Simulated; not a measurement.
# B3La3Nd6, PBE: a self-consistent calculation at fixed positions

Program: an electronic-structure code (development build), plane waves with its own PAW datasets. The cell is a known structure type with other elements put in, then strained and with its atoms displaced. It was generated, and needn't be a real material.

## Input

Lengths are in Å, energies in eV and positions fractional. Keys for the starting density, mixing and convergence are left out.

```yaml
crystal:
  lattice:
    - [6.068337, 0.011539, -0.01014]
    - [-3.024176, 5.263797, 0.000769]
    - [-0.014502, -0.007102, 8.680383]
  atoms:
    - { symbol: B, position: [0.499431, 0.998664, 0.48725] }
    - { symbol: B, position: [0.495561, 0.502326, 0.827725] }
    - { symbol: B, position: [0.977025, 0.506662, 0.171728] }
    - { symbol: La, position: [0.498785, 0.996294, 0.99609] }
    - { symbol: La, position: [0.489253, 0.492869, 0.326141] }
    - { symbol: La, position: [0.009986, 0.507222, 0.661277] }
    - { symbol: Nd, position: [0.159093, 0.334528, 0.990104] }
    - { symbol: Nd, position: [0.855438, 0.171562, 0.338879] }
    - { symbol: Nd, position: [0.702348, 0.856217, 0.666674] }
    - { symbol: Nd, position: [0.856178, 0.699757, 0.009859] }
    - { symbol: Nd, position: [0.163541, 0.866049, 0.340735] }
    - { symbol: Nd, position: [0.318375, 0.164121, 0.66734] }
kpoints:
  mp_grid: { grid: [4, 4, 2], shift: [0.0, 0.5, 0.0] }
magnetization:
  spin_polarized: false
scf:
  occupations: { method: fermi_dirac }
  lower_state_search: "off"
hamiltonian:
  pseudopotentials: { kind: paw }
  xc: pbe
basis:
  ecutwfc: 420
```

## Result

- Free energy: -63192.1064 eV per cell, -5266.0089 eV per atom (its zero depends on the PAW datasets)
- Energy extrapolated to zero smearing: -63190.7560 eV per cell
- Valence electrons: 126
- k-points at the start of the run: 16
- Spin: not polarised

Electrons near each atom are the smooth valence density's integral over a sphere (radii in Å: B 1.15, La 1.40, Nd 1.40). The spheres may overlap, only waves up to 11 Å⁻¹ are summed, and the values aren't ionic charges.

| Atom | Electrons |
|---|---|
| B 1 | 3.03 |
| B 2 | 2.98 |
| B 3 | 3.02 |
| La 4 | 8.32 |
| La 5 | 8.33 |
| La 6 | 8.35 |
| Nd 7 | 11.87 |
| Nd 8 | 11.92 |
| Nd 9 | 11.85 |
| Nd 10 | 11.91 |
| Nd 11 | 11.94 |
| Nd 12 | 11.90 |

Long-wave Fourier components of the smooth valence density, as its integral over the cell times exp(-iG·r), in electrons:

| h k l | d, Å | Re | Im |
|---|---|---|---|
| 0 0 1 | 8.680 | -0.94 | 0.20 |
| 0 1 0 | 5.269 | 5.40 | -0.94 |
| 1 0 0 | 5.268 | 6.71 | -1.62 |
| 1 -1 0 | 5.250 | 5.28 | 0.27 |
| 1 0 -1 | 4.511 | 3.40 | 7.74 |
| 0 1 -1 | 4.508 | -10.4 | 1.69 |
| 0 1 1 | 4.501 | -10.2 | 2.29 |
| 1 -1 -1 | 4.497 | 5.60 | -6.78 |
| 1 0 1 | 4.496 | 4.25 | -7.41 |
| 1 -1 1 | 4.488 | 2.14 | 8.12 |
| 0 0 2 | 4.340 | 0.75 | 0.92 |
| 1 0 -2 | 3.356 | -0.80 | -0.86 |
| 0 1 -2 | 3.353 | -3.17 | 0.50 |
| 1 -1 -2 | 3.349 | -0.14 | 2.21 |

This state isn't known to be the ground state.
